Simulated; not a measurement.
# Zr2Se6, PBE: a self-consistent calculation at fixed positions

Program: an electronic-structure code (development build), plane waves with its own PAW datasets. The cell is a crystal's, with a point defect. It was generated, and needn't be a real material.

## Input

Lengths are in Å, energies in eV and positions fractional. Keys for the starting density, mixing and convergence are left out.

```yaml
crystal:
  lattice:
    - [5.469152, -0.007244, -0.051473]
    - [-0.005048, 3.872965, -0.015422]
    - [-1.336099, -0.036676, 9.699069]
  atoms:
    - { symbol: Zr, position: [0.87332, 0.67446, 0.177521] }
    - { symbol: Se, position: [0.07892, 0.303212, 0.819713] }
    - { symbol: Se, position: [0.46024, 0.749288, 0.167179] }
    - { symbol: Se, position: [0.531093, 0.236303, 0.821621] }
    - { symbol: Zr, position: [0.644703, 0.280092, 0.358291] }
    - { symbol: Se, position: [0.281535, 0.776721, 0.643195] }
    - { symbol: Se, position: [0.764714, 0.752975, 0.541222] }
    - { symbol: Se, position: [0.230691, 0.229677, 0.469941] }
kpoints:
  mp_grid: { grid: [4, 5, 2], shift: [0.5, 0.0, 0.0] }
magnetization:
  spin_polarized: false
scf:
  occupations: { method: fermi_dirac, width: 0.058 }
hamiltonian:
  pseudopotentials: { kind: paw }
  xc: pbe
total_charge: -2
basis:
  ecutwfc: 420
```

## Result

- Free energy: -41163.3279 eV per cell, -5145.4160 eV per atom (its zero depends on the PAW datasets)
- Energy extrapolated to zero smearing: -41163.2971 eV per cell
- Valence electrons: 122
- k-points at the start of the run: 20
- Spin: not polarised

Electrons near each atom are the smooth valence density's integral over a sphere (radii in Å: Zr 1.40, Se 1.40). The spheres may overlap, only waves up to 11 Å⁻¹ are summed, and the values aren't ionic charges.

| Atom | Electrons |
|---|---|
| Zr 1 | 10.32 |
| Se 2 | 14.97 |
| Se 3 | 15.41 |
| Se 4 | 14.97 |
| Zr 5 | 10.32 |
| Se 6 | 15.01 |
| Se 7 | 15.16 |
| Se 8 | 15.14 |

Long-wave Fourier components of the smooth valence density, as its integral over the cell times exp(-iG·r), in electrons:

| h k l | d, Å | Re | Im |
|---|---|---|---|
| 0 0 1 | 9.686 | -20.7 | 8.93 |
| 1 0 0 | 5.411 | -14.0 | -6.77 |
| 1 0 -1 | 5.048 | -18.7 | -3.58 |
| 0 0 2 | 4.843 | -9.95 | -3.73 |
| 1 0 1 | 4.455 | 13.1 | 10.1 |
| 1 0 -2 | 3.902 | 9.99 | -1.84 |
| 0 1 0 | 3.873 | -4.07 | -0.11 |
| 0 1 -1 | 3.606 | -21.8 | -6.88 |
| 0 1 1 | 3.586 | 12.4 | -1.44 |
| 1 0 2 | 3.373 | 4.57 | 4.46 |
| 0 0 3 | 3.229 | -41.5 | 0.05 |
| 1 -1 0 | 3.155 | 5.23 | 0.06 |
| 1 1 0 | 3.144 | -16.1 | -8.27 |
| 1 1 -1 | 3.074 | 13.9 | -0.23 |

This state isn't known to be the ground state.
